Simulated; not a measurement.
# HgSiIrOsS4, PBE: a self-consistent calculation at fixed positions

Program: an electronic-structure code (development build), plane waves with its own PAW datasets. The cell is a crystal's, with a point defect. It was generated, and needn't be a real material.

## Input

Lengths are in Å, energies in eV and positions fractional. Keys for the starting density, mixing and convergence are left out.

```yaml
crystal:
  lattice:
    - [-0.126999, 5.353166, 0.073974]
    - [5.418102, -0.126999, 0.051361]
    - [2.595569, 2.541095, -5.247946]
  atoms:
    - { symbol: Hg, position: [0.999553, 0.01037, 0.995629] }
    - { symbol: Si, position: [0.493139, 0.516432, 0.990025] }
    - { symbol: Ir, position: [0.263789, 0.738743, 0.482341] }
    - { symbol: Os, position: [0.73694, 0.259717, 0.507337] }
    - { symbol: S, position: [0.596181, 0.627756, 0.250831] }
    - { symbol: S, position: [0.438705, 0.906472, 0.707191] }
    - { symbol: S, position: [0.114226, 0.154403, 0.266727] }
    - { symbol: S, position: [0.840016, 0.421721, 0.751263] }
kpoints:
  mp_grid: { grid: [4, 4, 4], shift: [0.0, 0.0, 0.5] }
magnetization:
  spin_polarized: true
  magnetic_field: -13.2
scf:
  occupations: { method: fermi_dirac }
hamiltonian:
  pseudopotentials: { kind: paw }
  xc: pbe
total_charge: -2
basis:
  ecutwfc: 420
```

## Result

- Free energy: -41351.1688 eV per cell, -5168.8961 eV per atom (its zero depends on the PAW datasets)
- Energy extrapolated to zero smearing: -41351.0938 eV per cell
- Valence electrons: 83
- k-points at the start of the run: 32
- Spin: collinear, with every site's spin moment under 0.01 μB

Electrons near each atom are the smooth valence density's integral over a sphere (radii in Å: Hg 1.40, Si 1.40, Ir 1.40, Os 1.40, S 1.32). The spheres may overlap, only waves up to 11 Å⁻¹ are summed, and the values aren't ionic charges.

| Atom | Electrons |
|---|---|
| Hg 1 | 18.89 |
| Si 2 | 3.88 |
| Ir 3 | 16.40 |
| Os 4 | 15.54 |
| S 5 | 6.01 |
| S 6 | 6.08 |
| S 7 | 5.73 |
| S 8 | 5.87 |

Long-wave Fourier components of the smooth valence density, as its integral over the cell times exp(-iG·r), in electrons:

| h k l | d, Å | Re | Im |
|---|---|---|---|
| 0 0 1 | 5.308 | -9.50 | -0.44 |
| 0 1 0 | 4.862 | 11.5 | 0.03 |
| 1 0 0 | 4.830 | 9.76 | 0.60 |
| 0 1 1 | 4.784 | 15.9 | -1.39 |
| 1 0 1 | 4.723 | 12.4 | 0.76 |
| 1 -1 0 | 3.898 | -6.36 | 2.20 |
| 1 1 1 | 3.717 | -6.75 | -2.58 |
| 1 -1 -1 | 3.151 | 32.0 | 9.84 |
| 1 -1 1 | 3.133 | 36.4 | -8.78 |
| 1 1 0 | 3.093 | 32.1 | -11.1 |
| 1 1 2 | 2.998 | 33.3 | 11.6 |
| 1 0 -1 | 2.990 | 16.6 | 1.63 |
| 0 1 -1 | 2.989 | 10.8 | -2.10 |
| 0 1 2 | 2.935 | 9.03 | -0.25 |

This state isn't known to be the ground state.
